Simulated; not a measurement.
# GdB2Ru3, r2SCAN: a self-consistent calculation at fixed positions

Program: an electronic-structure code (development build), plane waves with its own PAW datasets. The cell is a slab in vacuum. It was generated, and needn't be a real material.

## Input

Lengths are in Å, energies in eV and positions fractional. Keys for the starting density, mixing and convergence are left out.

```yaml
crystal:
  lattice:
    - [5.364467, 0.0, 0.0]
    - [-2.724131, 4.697022, 0.0]
    - [0.0, 0.0, 18.66446997]
  atoms:
    - { symbol: Gd, position: [0.965533, 0.964418, 0.45541074] }
    - { symbol: B, position: [0.344264, 0.657667, 0.47141762] }
    - { symbol: B, position: [0.712888, 0.353521, 0.46114254] }
    - { symbol: Ru, position: [0.444146, 0.980733, 0.54458927] }
    - { symbol: Ru, position: [0.511388, 0.526904, 0.5398244] }
    - { symbol: Ru, position: [0.00887, 0.524348, 0.53989562] }
kpoints:
  mp_grid: { grid: [4, 4, 1], shift: [0.5, 0.5, 0.0] }
magnetization:
  spin_polarized: true
scf:
  occupations: { method: methfessel_paxton, width: 0.0433 }
hamiltonian:
  pseudopotentials: { kind: paw }
  xc: r2scan
efield:
  axis: 3
  dipole_correction: true
  amplitude: 0.257
basis:
  ecutwfc: 500
```

## Result

- Free energy: -27325.1221 eV per cell, -4554.1870 eV per atom (its zero depends on the PAW datasets)
- Energy extrapolated to zero smearing: -27325.1223 eV per cell
- Valence electrons: 72
- k-points at the start of the run: 8
- Spin: collinear
- Total spin moment of the cell: about -3.8 μB

Electrons near each atom are the smooth valence density's integral over a sphere (radii in Å: Gd 1.40, B 1.15, Ru 1.40). The spheres may overlap, only waves up to 11 Å⁻¹ are summed, and the values aren't ionic charges. The spin moments are the program's own, from other spheres that don't overlap.

| Atom | Electrons | Spin moment, μB |
|---|---|---|
| Gd 1 | 15.63 | -7.08 |
| B 2 | 3.20 | 0.09 |
| B 3 | 2.64 | 0.14 |
| Ru 4 | 15.22 | 0.96 |
| Ru 5 | 15.39 | 0.48 |
| Ru 6 | 15.50 | 0.58 |

Long-wave Fourier components of the smooth valence density, as its integral over the cell times exp(-iG·r), in electrons:

| h k l | d, Å | Re | Im |
|---|---|---|---|
| 0 0 1 | 18.665 | -68.4 | 6.07 |
| 0 0 2 | 9.332 | 58.6 | -11.4 |
| 0 0 3 | 6.221 | -44.5 | 15.2 |
| 0 1 0 | 4.697 | -1.78 | 8.86 |
| 1 -1 0 | 4.676 | -0.98 | -2.64 |
| 0 0 4 | 4.666 | 28.7 | -17.3 |
| 1 0 0 | 4.641 | -0.40 | -0.94 |
| 0 1 1 | 4.555 | 1.17 | -14.2 |
| 0 1 -1 | 4.555 | 2.58 | -2.81 |
| 1 -1 1 | 4.536 | 1.61 | -3.98 |
| 1 -1 -1 | 4.536 | 0.22 | 8.95 |
| 1 0 1 | 4.503 | 2.51 | -5.45 |
| 1 0 -1 | 4.503 | -1.75 | 7.30 |
| 0 1 2 | 4.196 | -0.86 | 18.0 |

This state isn't known to be the ground state.
